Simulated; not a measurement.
# WC, RPBE: a self-consistent calculation at fixed positions

Program: an electronic-structure code (development build), plane waves with its own PAW datasets. The cell matches entry 2102256 of the Crystallography Open Database, at 1.022 times its volume per atom.

## Input

Lengths are in Å, energies in eV and positions fractional. Keys for the starting density, mixing and convergence are left out.

```yaml
crystal:
  lattice:
    - [2.92059454, 0.0, 0.0]
    - [-1.46029727, 2.52930498, 0.0]
    - [0.0, 0.0, 2.84796749]
  atoms:
    - { symbol: W, position: [0.0, 0.0, 0.0] }
    - { symbol: C, position: [0.66667, 0.33333, 0.5] }
kpoints:
  mp_grid: { grid: [7, 7, 6], shift: [0.0, 0.0, 0.0] }
magnetization:
  spin_polarized: false
scf:
  occupations: { method: fermi_dirac }
  lower_state_search: "off"
hamiltonian:
  pseudopotentials: { kind: paw }
  xc: rpbe
basis:
  ecutwfc: 420
```

## Result

- Free energy: -10650.0132 eV per cell, -5325.0066 eV per atom (its zero depends on the PAW datasets)
- Energy extrapolated to zero smearing: -10650.0068 eV per cell
- Valence electrons: 18
- k-points at the start of the run: 32
- Spin: not polarised

Electrons near each atom are the smooth valence density's integral over a sphere (radii in Å: W 1.40, C 1.06). The spheres may overlap, only waves up to 11 Å⁻¹ are summed, and the values aren't ionic charges.

| Atom | Electrons |
|---|---|
| W 1 | 12.93 |
| C 2 | 4.07 |

Long-wave Fourier components of the smooth valence density, as its integral over the cell times exp(-iG·r), in electrons:

| h k l | d, Å | Re | Im |
|---|---|---|---|
| 0 0 1 | 2.848 | 4.63 | 0.00 |
| 0 1 0 | 2.529 | 4.88 | -1.63 |
| 1 0 0 | 2.529 | 4.88 | 1.63 |
| 1 -1 0 | 2.529 | 4.88 | -1.63 |
| 0 1 1 | 1.891 | 3.95 | 0.92 |
| 0 1 -1 | 1.891 | 3.95 | 0.92 |
| 1 0 1 | 1.891 | 3.95 | -0.92 |
| 1 0 -1 | 1.891 | 3.95 | -0.92 |
| 1 -1 1 | 1.891 | 3.95 | 0.92 |
| 1 -1 -1 | 1.891 | 3.95 | 0.92 |
| 1 1 0 | 1.460 | 2.09 | 0.00 |
| 1 -2 0 | 1.460 | 2.09 | 0.00 |
| 2 -1 0 | 1.460 | 2.09 | 0.00 |
| 0 0 2 | 1.424 | 1.89 | 0.00 |

This state isn't known to be the ground state.
